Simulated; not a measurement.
# Ca2F2Br2, r2SCAN50: a self-consistent calculation at fixed positions

Program: an electronic-structure code (development build), plane waves with its own PAW datasets. The cell is a known structure type with other elements put in, at an estimated volume. It was generated, and needn't be a real material.

## Input

Lengths are in Å, energies in eV and positions fractional. Keys for the starting density, mixing and convergence are left out.

```yaml
crystal:
  lattice:
    - [4.002617, 0.0, 0.0]
    - [0.0, 4.002617, 0.0]
    - [0.0, 0.0, 8.207545]
  atoms:
    - { symbol: Ca, position: [0.0, 0.5, 0.14] }
    - { symbol: Ca, position: [0.5, 0.0, 0.86] }
    - { symbol: F, position: [0.0, 0.0, 0.0] }
    - { symbol: F, position: [0.5, 0.5, 0.0] }
    - { symbol: Br, position: [0.0, 0.5, 0.67] }
    - { symbol: Br, position: [0.5, 0.0, 0.33] }
kpoints:
  mp_grid: { grid: [3, 3, 2], shift: [0, 0, 0] }
magnetization:
  spin_polarized: false
scf:
  occupations: { method: fermi_dirac }
hamiltonian:
  pseudopotentials: { kind: paw }
  xc: r2scan50
basis:
  ecutwfc: 500
```

## Result

The hybrid ran on the mesh above. Its free energy and density were then corrected to a 5×5×3 mesh, by adding the change that an r2SCAN run showed between the two meshes.

- Free energy: -10858.2749 eV per cell, -1809.7125 eV per atom (its zero depends on the PAW datasets)
- Valence electrons: 48
- k-points at the start of the run: 6
- Spin: not polarised

Electrons near each atom are the smooth valence density's integral over a sphere (radii in Å: Ca 1.40, F 0.96, Br 1.40). The spheres may overlap, only waves up to 11 Å⁻¹ are summed, and the values aren't ionic charges.

| Atom | Electrons |
|---|---|
| Ca 1 | 8.35 |
| Ca 2 | 8.35 |
| F 3 | 6.83 |
| F 4 | 6.83 |
| Br 5 | 6.12 |
| Br 6 | 6.12 |

Long-wave Fourier components of the smooth valence density, as its integral over the cell times exp(-iG·r), in electrons:

| h k l | d, Å | Re | Im |
|---|---|---|---|
| 0 0 1 | 8.207 | 18.8 | 0.00 |
| 0 0 2 | 4.104 | 5.16 | 0.00 |
| 0 1 1 | 3.598 | 0.00 | 2.90 |
| 0 1 -1 | 3.598 | 0.00 | -2.90 |
| 1 0 1 | 3.598 | 0.00 | -2.90 |
| 1 0 -1 | 3.598 | 0.00 | 2.90 |
| 0 1 2 | 2.865 | 0.00 | 15.0 |
| 0 1 -2 | 2.865 | 0.00 | -15.0 |
| 1 0 2 | 2.865 | 0.00 | -15.0 |
| 1 0 -2 | 2.865 | 0.00 | 15.0 |
| 1 1 0 | 2.830 | -4.86 | 0.00 |
| 1 -1 0 | 2.830 | -4.86 | 0.00 |
| 0 0 3 | 2.736 | 6.10 | 0.00 |
| 1 1 1 | 2.676 | 6.07 | 0.00 |

This state isn't known to be the ground state.
